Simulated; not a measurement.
# Pd5Na, r2SCAN: a self-consistent calculation at fixed positions

Program: an electronic-structure code (development build), plane waves with its own PAW datasets. The cell is a known structure type with other elements put in, then strained and with its atoms displaced. It was generated, and needn't be a real material.

## Input

Lengths are in Å, energies in eV and positions fractional. Keys for the starting density, mixing and convergence are left out.

```yaml
crystal:
  lattice:
    - [2.471624, 4.336277, 0.011365]
    - [-2.635317, 4.430785, 0.064299]
    - [-0.0432, 0.035652, 4.047832]
  atoms:
    - { symbol: Pd, position: [0.329058, 0.340065, 0.013859] }
    - { symbol: Pd, position: [0.664454, 0.676431, 0.991004] }
    - { symbol: Pd, position: [0.504968, 0.491091, 0.497356] }
    - { symbol: Pd, position: [0.507435, 0.997366, 0.514129] }
    - { symbol: Pd, position: [0.981255, 0.506976, 0.514461] }
    - { symbol: Na, position: [0.989419, 0.98027, 0.994368] }
kpoints:
  mp_grid: { grid: [4, 4, 5], shift: [0.5, 0.5, 0.0] }
magnetization:
  spin_polarized: false
scf:
  occupations: { method: methfessel_paxton, width: 0.0716 }
  lower_state_search: "off"
hamiltonian:
  pseudopotentials: { kind: paw }
  xc: r2scan
basis:
  ecutwfc: 500
```

## Result

- Free energy: -36415.5213 eV per cell, -6069.2535 eV per atom (its zero depends on the PAW datasets)
- Energy extrapolated to zero smearing: -36415.5199 eV per cell
- Valence electrons: 99
- k-points at the start of the run: 40
- Spin: not polarised

Electrons near each atom are the smooth valence density's integral over a sphere (radii in Å: Pd 1.40, Na 1.40). The spheres may overlap, only waves up to 11 Å⁻¹ are summed, and the values aren't ionic charges.

| Atom | Electrons |
|---|---|
| Pd 1 | 17.69 |
| Pd 2 | 17.79 |
| Pd 3 | 17.79 |
| Pd 4 | 17.76 |
| Pd 5 | 17.85 |
| Na 6 | 8.43 |

Long-wave Fourier components of the smooth valence density, as its integral over the cell times exp(-iG·r), in electrons:

| h k l | d, Å | Re | Im |
|---|---|---|---|
| 0 1 0 | 4.482 | -21.4 | 1.76 |
| 1 1 0 | 4.381 | -21.9 | 1.64 |
| 1 0 0 | 4.341 | -21.3 | 3.04 |
| 0 0 1 | 4.047 | -6.50 | 2.12 |
| 0 1 1 | 3.044 | 5.22 | 2.06 |
| 1 1 1 | 2.998 | 7.52 | -0.07 |
| 1 0 -1 | 2.974 | 8.42 | -2.61 |
| 0 1 -1 | 2.965 | 8.24 | 0.73 |
| 1 1 -1 | 2.948 | 4.60 | 3.70 |
| 1 0 1 | 2.947 | 5.14 | -1.43 |
| 1 2 0 | 2.576 | 15.9 | -0.16 |
| 1 -1 0 | 2.552 | 16.2 | -0.77 |
| 2 1 0 | 2.495 | 15.8 | -1.25 |
| 0 2 0 | 2.241 | 22.6 | 2.83 |

This state isn't known to be the ground state.
